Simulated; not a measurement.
# Cs2SnCl6, r2SCAN: a self-consistent calculation at fixed positions

Program: an electronic-structure code (development build), plane waves with its own PAW datasets. The cell is a known structure type with other elements put in, then strained and with its atoms displaced. It was generated, and needn't be a real material.

## Input

Lengths are in Å, energies in eV and positions fractional. Keys for the starting density, mixing and convergence are left out.

```yaml
crystal:
  lattice:
    - [-0.140821, 4.963074, 4.868009]
    - [5.167336, -0.177449, 4.904637]
    - [5.286112, 5.118479, -0.296226]
  atoms:
    - { symbol: Cs, position: [0.238102, 0.277283, 0.234578] }
    - { symbol: Cs, position: [0.726865, 0.760038, 0.7298] }
    - { symbol: Sn, position: [0.029676, 0.969946, 0.014037] }
    - { symbol: Cl, position: [0.740557, 0.246263, 0.199618] }
    - { symbol: Cl, position: [0.216157, 0.764083, 0.245311] }
    - { symbol: Cl, position: [0.232775, 0.697024, 0.796534] }
    - { symbol: Cl, position: [0.77513, 0.226292, 0.721873] }
    - { symbol: Cl, position: [0.221685, 0.226827, 0.779299] }
    - { symbol: Cl, position: [0.789523, 0.752904, 0.229692] }
kpoints:
  mp_grid: { grid: [3, 3, 3], shift: [0.0, 0.5, 0.5] }
magnetization:
  spin_polarized: false
scf:
  occupations: { method: fermi_dirac, width: 0.0369 }
  lower_state_search: "off"
hamiltonian:
  pseudopotentials: { kind: paw }
  xc: r2scan
basis:
  ecutwfc: 500
```

## Result

- Free energy: -23926.2133 eV per cell, -2658.4681 eV per atom (its zero depends on the PAW datasets)
- Energy extrapolated to zero smearing: -23926.2133 eV per cell
- Valence electrons: 74
- k-points at the start of the run: 14
- Spin: not polarised

Electrons near each atom are the smooth valence density's integral over a sphere (radii in Å: Cs 1.40, Sn 1.40, Cl 1.28). The spheres may overlap, only waves up to 11 Å⁻¹ are summed, and the values aren't ionic charges.

| Atom | Electrons |
|---|---|
| Cs 1 | 6.70 |
| Cs 2 | 6.69 |
| Sn 3 | 12.49 |
| Cl 4 | 6.24 |
| Cl 5 | 6.39 |
| Cl 6 | 6.22 |
| Cl 7 | 6.19 |
| Cl 8 | 6.29 |
| Cl 9 | 6.31 |

Long-wave Fourier components of the smooth valence density, as the integral over the cell of the density times exp(-iG·r), in electrons:

| h k l | d, Å | Re | Im |
|---|---|---|---|
| 0 0 1 | 6.170 | 16.1 | -1.04 |
| 0 1 0 | 5.984 | 11.3 | 1.90 |
| 1 0 0 | 5.916 | 15.9 | -1.99 |
| 1 1 1 | 5.705 | 15.7 | -0.23 |
| 0 1 1 | 5.292 | 10.3 | 0.97 |
| 1 0 1 | 5.121 | 9.84 | -6.74 |
| 1 1 0 | 5.022 | 10.4 | 3.26 |
| 1 0 -1 | 3.738 | 9.63 | -2.17 |
| 0 1 -1 | 3.709 | 7.45 | 1.85 |
| 1 -1 0 | 3.692 | 8.16 | -1.55 |
| 1 1 2 | 3.668 | 9.69 | -4.74 |
| 1 2 1 | 3.554 | 9.10 | -1.88 |
| 2 1 1 | 3.473 | 7.95 | 0.85 |
| 0 1 2 | 3.227 | 5.50 | -1.02 |

This state isn't known to be the ground state.
